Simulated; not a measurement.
# BiO4, PBE: a self-consistent calculation at fixed positions

Program: an electronic-structure code (development build), plane waves with its own PAW datasets. The system is an isolated atom, molecule or cluster in a periodic box.

## Input

Lengths are in Å, energies in eV and positions fractional. Keys for the starting density, mixing and convergence are left out.

```yaml
crystal:
  lattice:
    - [13.237174, 0.0, 0.0]
    - [0.0, 14.277371, 0.0]
    - [0.0, 0.0, 14.087646]
  atoms:
    - { symbol: Bi, position: [0.53420318, 0.495051519, 0.505596719] }
    - { symbol: O, position: [0.451593456, 0.395042469, 0.582834499] }
    - { symbol: O, position: [0.573914505, 0.604957531, 0.418101495] }
    - { symbol: O, position: [0.426085495, 0.492876985, 0.400362705] }
    - { symbol: O, position: [0.448018088, 0.596416675, 0.599637295] }
kpoints:
  mp_grid: { grid: [1, 1, 1], shift: [0.0, 0.0, 0.0] }
magnetization:
  spin_polarized: false
scf:
  occupations: { method: cold, width: 0.0857 }
  lower_state_search: "off"
hamiltonian:
  pseudopotentials: { kind: paw }
  xc: pbe
total_charge: 1
basis:
  ecutwfc: 420
```

## Result

- Free energy: -14640.6505 eV per cell, -2928.1301 eV per atom (its zero depends on the PAW datasets)
- Energy extrapolated to zero smearing: -14640.6344 eV per cell
- Valence electrons: 38
- k-points at the start of the run: 1
- Spin: not polarised

Electrons near each atom are the smooth valence density's integral over a sphere (radii in Å: Bi 1.40, O 0.95). The spheres may overlap, only waves up to 11 Å⁻¹ are summed, and the values aren't ionic charges.

| Atom | Electrons |
|---|---|
| Bi 1 | 12.83 |
| O 2 | 5.21 |
| O 3 | 5.22 |
| O 4 | 5.23 |
| O 5 | 5.13 |

Long-wave Fourier components of the smooth valence density, as its integral over the cell times exp(-iG·r), in electrons:

| h k l | d, Å | Re | Im |
|---|---|---|---|
| 0 1 0 | 14.277 | -33.7 | 2.72 |
| 0 0 1 | 14.088 | -33.4 | 0.48 |
| 1 0 0 | 13.237 | -35.0 | -0.90 |
| 0 1 1 | 10.028 | 31.2 | -1.96 |
| 0 1 -1 | 10.028 | 28.2 | -2.27 |
| 1 1 0 | 9.707 | 29.4 | -1.54 |
| 1 -1 0 | 9.707 | 32.7 | 3.07 |
| 1 0 1 | 9.647 | 32.4 | -0.63 |
| 1 0 -1 | 9.647 | 29.2 | 0.99 |
| 1 1 1 | 7.993 | -28.2 | 2.81 |
| 1 1 -1 | 7.993 | -23.7 | 0.55 |
| 1 -1 1 | 7.993 | -28.6 | -2.62 |
| 1 -1 -1 | 7.993 | -29.2 | -1.12 |
| 0 2 0 | 7.139 | 22.9 | -4.08 |

This state isn't known to be the ground state.
